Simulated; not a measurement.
# ScHg, PBE: a self-consistent calculation at fixed positions

Program: an electronic-structure code (development build), plane waves with its own PAW datasets. The cell is a known structure type with other elements put in, then strained and with its atoms displaced. It was generated, and needn't be a real material.

## Input

Lengths are in Å, energies in eV and positions fractional. Keys for the starting density, mixing and convergence are left out.

```yaml
crystal:
  lattice:
    - [0.005211, 2.850902, 2.842898]
    - [2.854873, 0.002686, 2.845423]
    - [2.845814, 2.844368, 0.011745]
  atoms:
    - { symbol: Sc, position: [0.007482, 0.023571, 0.977636] }
    - { symbol: Hg, position: [0.480051, 0.493583, 0.515886] }
kpoints:
  mp_grid: { grid: [6, 6, 6], shift: [0.5, 0.0, 0.5] }
magnetization:
  spin_polarized: false
scf:
  occupations: { method: fermi_dirac }
  lower_state_search: "off"
hamiltonian:
  pseudopotentials: { kind: paw }
  xc: pbe
basis:
  ecutwfc: 420
```

## Result

- Free energy: -15949.4824 eV per cell, -7974.7412 eV per atom (its zero depends on the PAW datasets)
- Energy extrapolated to zero smearing: -15949.4432 eV per cell
- Valence electrons: 31
- k-points at the start of the run: 108
- Spin: not polarised

Electrons near each atom are the smooth valence density's integral over a sphere (radii in Å: Sc 1.40, Hg 1.40). The spheres may overlap, only waves up to 11 Å⁻¹ are summed, and the values aren't ionic charges.

| Atom | Electrons |
|---|---|
| Sc 1 | 9.51 |
| Hg 2 | 18.79 |

Long-wave Fourier components of the smooth valence density, as its integral over the cell times exp(-iG·r), in electrons:

| h k l | d, Å | Re | Im |
|---|---|---|---|
| 1 1 1 | 3.292 | -6.64 | -1.26 |
| 0 1 0 | 3.288 | -6.71 | -1.55 |
| 1 0 0 | 3.284 | -6.55 | -2.01 |
| 0 0 1 | 3.273 | -6.63 | 2.29 |
| 0 1 1 | 2.848 | 17.8 | -0.75 |
| 1 0 1 | 2.846 | 17.8 | 0.86 |
| 1 1 0 | 2.838 | 17.5 | 0.82 |
| 1 2 1 | 2.015 | 11.8 | -0.01 |
| 1 -1 0 | 2.014 | 11.9 | 1.08 |
| 2 1 1 | 2.013 | 11.8 | 1.06 |
| 1 1 2 | 2.012 | 11.9 | 0.09 |
| 0 1 -1 | 2.006 | 11.6 | -0.09 |
| 1 0 -1 | 2.005 | 11.6 | 0.96 |
| 0 2 1 | 1.719 | -2.65 | -0.42 |

This state isn't known to be the ground state.
